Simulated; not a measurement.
# PtSiCu2S4, a composed functional: a self-consistent calculation at fixed positions

Program: an electronic-structure code (development build), plane waves with its own PAW datasets. The cell is a known structure type with other elements put in, at an estimated volume. It was generated, and needn't be a real material.

## Input

Lengths are in Å, energies in eV and positions fractional. Keys for the starting density, mixing and convergence are left out.

```yaml
crystal:
  lattice:
    - [0.0, 5.315724, 0.0]
    - [5.315724, 0.0, 0.0]
    - [2.657862, 2.657862, -5.208287]
  atoms:
    - { symbol: Pt, position: [0.0, 0.0, 0.0] }
    - { symbol: Si, position: [0.5, 0.5, 0.0] }
    - { symbol: Cu, position: [0.75, 0.25, 0.5] }
    - { symbol: Cu, position: [0.25, 0.75, 0.5] }
    - { symbol: S, position: [0.3931, 0.3931, 0.7534] }
    - { symbol: S, position: [0.6069, 0.1465, 0.2466] }
    - { symbol: S, position: [0.8535, 0.8535, 0.7534] }
    - { symbol: S, position: [0.1465, 0.6069, 0.2466] }
kpoints:
  mp_grid: { grid: [4, 4, 4], shift: [0.0, 0.0, 0.5] }
magnetization:
  spin_polarized: false
scf:
  occupations: { method: fermi_dirac, width: 0.0116 }
  lower_state_search: "off"
hamiltonian:
  pseudopotentials: { kind: paw }
  xc: { exchange: r2scan, correlation: pbe }
basis:
  ecutwfc: 500
```

## Result

- Free energy: -30061.8475 eV per cell, -3757.7309 eV per atom (its zero depends on the PAW datasets)
- Energy extrapolated to zero smearing: -30061.8462 eV per cell
- Valence electrons: 84
- k-points at the start of the run: 11
- Spin: not polarised

Electrons near each atom are the smooth valence density's integral over a sphere (radii in Å: Pt 1.40, Si 1.40, Cu 1.40, S 1.32). The spheres may overlap, only waves up to 11 Å⁻¹ are summed, and the values aren't ionic charges.

| Atom | Electrons |
|---|---|
| Pt 1 | 17.06 |
| Si 2 | 4.00 |
| Cu 3 | 18.72 |
| Cu 4 | 18.72 |
| S 5 | 5.59 |
| S 6 | 5.59 |
| S 7 | 5.59 |
| S 8 | 5.59 |

Long-wave Fourier components of the smooth valence density, as its integral over the cell times exp(-iG·r), in electrons:

| h k l | d, Å | Re | Im |
|---|---|---|---|
| 0 0 1 | 5.208 | -16.4 | 0.00 |
| 0 1 0 | 4.735 | 10.7 | 0.00 |
| 0 1 1 | 4.735 | 10.7 | 0.00 |
| 1 0 0 | 4.735 | 10.7 | 0.00 |
| 1 0 1 | 4.735 | 10.7 | 0.00 |
| 1 1 1 | 3.759 | -17.1 | 0.00 |
| 1 -1 0 | 3.759 | -17.1 | 0.00 |
| 1 1 0 | 3.048 | 41.3 | 10.5 |
| 1 1 2 | 3.048 | 41.3 | -10.5 |
| 1 -1 1 | 3.048 | 41.3 | 10.5 |
| 1 -1 -1 | 3.048 | 41.3 | -10.5 |
| 0 1 2 | 2.907 | 10.6 | 0.00 |
| 0 1 -1 | 2.907 | 10.6 | 0.00 |
| 1 0 2 | 2.907 | 10.6 | 0.00 |

This state isn't known to be the ground state.
